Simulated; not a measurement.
# HgC4F6, PBE: a self-consistent calculation at fixed positions

Program: an electronic-structure code (development build), plane waves with its own PAW datasets. The cell matches entry 4322527 of the Crystallography Open Database, at 1.042 times its volume per atom.

## Input

Lengths are in Å, energies in eV and positions fractional. Keys for the starting density, mixing and convergence are left out.

```yaml
crystal:
  lattice:
    - [5.023584, 0.0, 0.0]
    - [-1.714536, 5.55249, 0.0]
    - [-2.144268, -2.368504, 5.638983]
  atoms:
    - { symbol: Hg, position: [0.0, 0.0, 0.0] }
    - { symbol: C, position: [0.211, 0.131, 0.8091] }
    - { symbol: C, position: [0.789, 0.869, 0.1909] }
    - { symbol: F, position: [0.3881, 0.0127, 0.7443] }
    - { symbol: F, position: [0.6119, 0.9873, 0.2557] }
    - { symbol: C, position: [0.192, 0.324, 0.7372] }
    - { symbol: C, position: [0.808, 0.676, 0.2628] }
    - { symbol: F, position: [0.3306, 0.4104, 0.617] }
    - { symbol: F, position: [0.6694, 0.5896, 0.383] }
    - { symbol: F, position: [0.028, 0.4587, 0.7829] }
    - { symbol: F, position: [0.972, 0.5413, 0.2171] }
kpoints:
  mp_grid: { grid: [4, 4, 3], shift: [0.0, 0.0, 0.5] }
magnetization:
  spin_polarized: false
scf:
  occupations: { method: fermi_dirac }
  lower_state_search: "off"
hamiltonian:
  pseudopotentials: { kind: paw }
  xc: pbe
basis:
  ecutwfc: 420
```

## Result

- Free energy: -19659.5893 eV per cell, -1787.2354 eV per atom (its zero depends on the PAW datasets)
- Energy extrapolated to zero smearing: -19659.5893 eV per cell
- Valence electrons: 78
- k-points at the start of the run: 26
- Spin: not polarised

Electrons near each atom are the smooth valence density's integral over a sphere (radii in Å: Hg 1.40, C 1.06, F 0.96). The spheres may overlap, only waves up to 11 Å⁻¹ are summed, and the values aren't ionic charges.

| Atom | Electrons |
|---|---|
| Hg 1 | 18.85 |
| C 2 | 4.74 |
| C 3 | 4.74 |
| F 4 | 6.80 |
| F 5 | 6.80 |
| C 6 | 5.49 |
| C 7 | 5.49 |
| F 8 | 6.88 |
| F 9 | 6.88 |
| F 10 | 6.83 |
| F 11 | 6.83 |

Long-wave Fourier components of the smooth valence density, as its integral over the cell times exp(-iG·r), in electrons:

| h k l | d, Å | Re | Im |
|---|---|---|---|
| 0 0 1 | 5.639 | 11.7 | 0.00 |
| 0 1 0 | 5.119 | 7.99 | 0.00 |
| 0 1 -1 | 4.835 | 4.56 | 0.00 |
| 1 0 -1 | 4.511 | -4.78 | 0.00 |
| 1 0 0 | 4.315 | 15.8 | 0.00 |
| 1 -1 0 | 4.289 | 15.7 | 0.00 |
| 1 -1 -1 | 3.612 | 8.02 | 0.00 |
| 1 -1 1 | 3.245 | 4.15 | 0.00 |
| 0 1 1 | 3.220 | 33.9 | 0.00 |
| 1 1 -1 | 3.195 | 7.55 | 0.00 |
| 1 0 -2 | 3.050 | 14.8 | 0.00 |
| 0 1 -2 | 3.011 | 12.8 | 0.00 |
| 1 0 1 | 2.873 | 40.7 | 0.00 |
| 0 0 2 | 2.820 | -13.8 | 0.00 |

This state isn't known to be the ground state.
